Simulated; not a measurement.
# Ca2CdSe2O6, a composed functional: a self-consistent calculation at fixed positions

Program: an electronic-structure code (development build), plane waves with its own PAW datasets. The cell is a slab in vacuum. It was generated, and needn't be a real material.

## Input

Lengths are in Å, energies in eV and positions fractional. Keys for the starting density, mixing and convergence are left out.

```yaml
crystal:
  lattice:
    - [7.340451, 0.0, 0.0]
    - [-2.092245, 4.976033, 0.0]
    - [0.0, 0.0, 20.19064632]
  atoms:
    - { symbol: Ca, position: [0.51193, 0.487276, 0.54771733] }
    - { symbol: Ca, position: [0.652417, 0.078752, 0.46097691] }
    - { symbol: Cd, position: [0.083123, 0.783559, 0.49867856] }
    - { symbol: Se, position: [0.054149, 0.276836, 0.57901298] }
    - { symbol: Se, position: [0.120794, 0.299718, 0.42098702] }
    - { symbol: O, position: [0.903838, 0.398752, 0.55636772] }
    - { symbol: O, position: [0.838431, 0.663377, 0.43419121] }
    - { symbol: O, position: [0.932723, 0.972418, 0.55376712] }
    - { symbol: O, position: [0.245222, 0.135844, 0.44331758] }
    - { symbol: O, position: [0.263126, 0.595353, 0.43936109] }
    - { symbol: O, position: [0.343181, 0.884427, 0.56939812] }
kpoints:
  mp_grid: { grid: [3, 4, 1], shift: [0.5, 0.5, 0.0] }
magnetization:
  spin_polarized: false
scf:
  occupations: { method: fermi_dirac }
  lower_state_search: "off"
hamiltonian:
  pseudopotentials: { kind: paw }
  xc: { exchange: r2scan, correlation: pbe }
efield:
  axis: 3
  dipole_correction: true
basis:
  ecutwfc: 500
```

## Result

- Free energy: -26270.2414 eV per cell, -2388.2038 eV per atom (its zero depends on the PAW datasets)
- Energy extrapolated to zero smearing: -26270.1171 eV per cell
- Valence electrons: 108
- k-points at the start of the run: 6
- Spin: not polarised

Electrons near each atom are the smooth valence density's integral over a sphere (radii in Å: Ca 1.40, Cd 1.40, Se 1.40, O 0.95). The spheres may overlap, only waves up to 11 Å⁻¹ are summed, and the values aren't ionic charges.

| Atom | Electrons |
|---|---|
| Ca 1 | 8.18 |
| Ca 2 | 8.17 |
| Cd 3 | 19.02 |
| Se 4 | 17.07 |
| Se 5 | 17.20 |
| O 6 | 5.97 |
| O 7 | 5.51 |
| O 8 | 5.90 |
| O 9 | 5.97 |
| O 10 | 5.92 |
| O 11 | 5.47 |

Long-wave Fourier components of the smooth valence density, as its integral over the cell times exp(-iG·r), in electrons:

| h k l | d, Å | Re | Im |
|---|---|---|---|
| 0 0 1 | 20.191 | -99.7 | 0.22 |
| 0 0 2 | 10.095 | 77.1 | -0.33 |
| 1 0 0 | 6.767 | 36.5 | -22.2 |
| 0 0 3 | 6.730 | -46.4 | 0.27 |
| 1 0 1 | 6.416 | -36.1 | 20.9 |
| 1 0 -1 | 6.416 | -30.4 | 19.1 |
| 1 0 2 | 5.621 | 29.7 | -15.8 |
| 1 0 -2 | 5.621 | 19.4 | -12.5 |
| 1 -1 0 | 5.051 | 2.01 | 7.74 |
| 0 0 4 | 5.048 | 14.7 | -0.06 |
| 0 1 0 | 4.976 | -2.31 | -8.21 |
| 1 -1 1 | 4.900 | -2.14 | -6.91 |
| 1 -1 -1 | 4.900 | -0.18 | -2.92 |
| 0 1 1 | 4.832 | 2.09 | 6.44 |

This state isn't known to be the ground state.
